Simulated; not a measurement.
# CuCrSe2, PBE with spin-orbit coupling: a self-consistent calculation at fixed positions

Program: an electronic-structure code (development build), plane waves with its own PAW datasets. The cell is a known structure type with other elements put in, then strained and with its atoms displaced. It was generated, and needn't be a real material.

## Input

Lengths are in Å, energies in eV and positions fractional. Keys for the starting density, mixing and convergence are left out.

```yaml
crystal:
  lattice:
    - [1.778908, 3.128413, -0.035095]
    - [-1.79272, 3.136387, -0.035919]
    - [-1.78655, 0.970247, 6.808496]
  atoms:
    - { symbol: Cu, position: [0.162798, 0.685293, 0.457981], spin: 1, spin_axis: [0.66962, -0.65657, 0.34717] }
    - { symbol: Cr, position: [0.991978, 0.00843, 0.997651], spin: 3, spin_axis: [0.66962, -0.65657, 0.34717] }
    - { symbol: Se, position: [0.253721, 0.482061, 0.802273] }
    - { symbol: Se, position: [0.725013, 0.536905, 0.199722] }
kpoints:
  mp_grid: { grid: [6, 6, 3], shift: [0.5, 0.0, 0.0] }
magnetization:
  noncollinear: true
  spin_orbit: true
scf:
  occupations: { method: cold, width: 0.2613 }
hamiltonian:
  pseudopotentials: { kind: paw_fr }
  xc: pbe
basis:
  ecutwfc: 420
```

## Result

- Free energy: -20942.9543 eV per cell, -5235.7386 eV per atom (its zero depends on the PAW datasets)
- Energy extrapolated to zero smearing: -20942.9619 eV per cell
- Valence electrons: 65
- k-points at the start of the run: 108
- Spin: spinor wavefunctions
- Total spin moment of the cell: about (0.0, -0.1, 3.0) μB

Electrons near each atom are the smooth valence density's integral over a sphere (radii in Å: Cu 1.40, Cr 1.40, Se 1.40). The spheres may overlap, only waves up to 11 Å⁻¹ are summed, and the values aren't ionic charges. The spin moments are the program's own, under a smooth weight round each atom that overlaps its neighbours', so an atom can show some of a neighbour's spin and they needn't add up to the total.

| Atom | Electrons | Spin moment (x, y, z), μB |
|---|---|---|
| Cu 1 | 18.30 | 0.00, 0.00, 0.01 |
| Cr 2 | 13.54 | 0.02, -0.09, 2.61 |
| Se 3 | 15.24 | 0.00, 0.00, 0.01 |
| Se 4 | 15.19 | 0.00, 0.00, 0.03 |

Long-wave Fourier components of the smooth valence density, as its integral over the cell times exp(-iG·r), in electrons:

| h k l | d, Å | Re | Im |
|---|---|---|---|
| 0 0 1 | 6.819 | 4.77 | -4.50 |
| 0 0 2 | 3.410 | 4.58 | 8.24 |
| 1 1 0 | 3.106 | 16.3 | 12.0 |
| 0 1 1 | 3.068 | 15.4 | -11.7 |
| 1 0 0 | 3.057 | 15.1 | -12.2 |
| 0 1 0 | 2.984 | -17.8 | 14.1 |
| 1 1 1 | 2.976 | -16.7 | -13.5 |
| 1 0 -1 | 2.973 | -15.8 | 12.7 |
| 1 1 -1 | 2.698 | 16.6 | -8.73 |
| 0 1 2 | 2.643 | 15.2 | 6.67 |
| 1 0 1 | 2.636 | 16.8 | 11.1 |
| 0 1 -1 | 2.489 | 1.03 | -13.2 |
| 1 0 -2 | 2.482 | -1.54 | -13.8 |
| 1 1 2 | 2.460 | -0.80 | 13.4 |

This state isn't known to be the ground state.
